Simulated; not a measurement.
# Au2N2As4, B3LYP: a self-consistent calculation at fixed positions

Program: an electronic-structure code (development build), plane waves with its own PAW datasets. The cell is a known structure type with other elements put in, at an estimated volume. It was generated, and needn't be a real material.

## Input

Lengths are in Å, energies in eV and positions fractional. Keys for the starting density, mixing and convergence are left out.

```yaml
crystal:
  lattice:
    - [3.471678, 0.0, 0.0]
    - [1.735839, -8.704385, 0.0]
    - [0.0, 0.0, -4.803557]
  atoms:
    - { symbol: Au, position: [0.041, 0.918, 0.75] }
    - { symbol: Au, position: [0.959, 0.082, 0.25] }
    - { symbol: "N", position: [0.8, 0.4, 0.75] }
    - { symbol: "N", position: [0.2, 0.6, 0.25] }
    - { symbol: As, position: [0.215, 0.57, 0.75] }
    - { symbol: As, position: [0.785, 0.43, 0.25] }
    - { symbol: As, position: [0.401, 0.198, 0.75] }
    - { symbol: As, position: [0.599, 0.802, 0.25] }
kpoints:
  mp_grid: { grid: [4, 1, 3], shift: [0, 0, 0] }
magnetization:
  spin_polarized: false
scf:
  occupations: { method: fermi_dirac }
hamiltonian:
  pseudopotentials: { kind: paw }
  xc: b3lyp
basis:
  ecutwfc: 420
```

## Result

The hybrid ran on the mesh above. Its free energy and density were then corrected to a 5×2×4 mesh, by adding the change that a BLYP run showed between the two meshes.

- Free energy: -46552.7978 eV per cell, -5819.0997 eV per atom (its zero depends on the PAW datasets)
- Valence electrons: 108
- k-points at the start of the run: 6
- Spin: not polarised

Electrons near each atom are the smooth valence density's integral over a sphere (radii in Å: Au 1.40, N 1.02, As 1.40). The spheres may overlap, only waves up to 11 Å⁻¹ are summed, and the values aren't ionic charges.

| Atom | Electrons |
|---|---|
| Au 1 | 17.74 |
| Au 2 | 17.74 |
| N 3 | 4.58 |
| N 4 | 4.58 |
| As 5 | 13.66 |
| As 6 | 13.66 |
| As 7 | 13.58 |
| As 8 | 13.58 |

Long-wave Fourier components of the smooth valence density, as the integral over the cell of the density times exp(-iG·r), in electrons:

| h k l | d, Å | Re | Im |
|---|---|---|---|
| 0 1 0 | 8.704 | 6.93 | 0.00 |
| 0 2 0 | 4.352 | 14.0 | 0.00 |
| 0 1 1 | 4.206 | 2.70 | 0.00 |
| 0 1 -1 | 4.206 | -2.70 | 0.00 |
| 1 0 0 | 3.405 | 14.6 | 0.00 |
| 1 1 0 | 3.405 | 14.6 | 0.00 |
| 0 2 1 | 3.225 | 0.52 | 0.00 |
| 0 2 -1 | 3.225 | -0.52 | 0.00 |
| 1 2 0 | 2.979 | 4.84 | 0.00 |
| 1 -1 0 | 2.979 | 4.82 | 0.00 |
| 0 3 0 | 2.901 | -18.4 | 0.00 |
| 1 0 1 | 2.778 | 29.0 | 0.00 |
| 1 0 -1 | 2.778 | -29.0 | 0.00 |
| 1 1 1 | 2.778 | -29.0 | 0.00 |

This state isn't known to be the ground state.
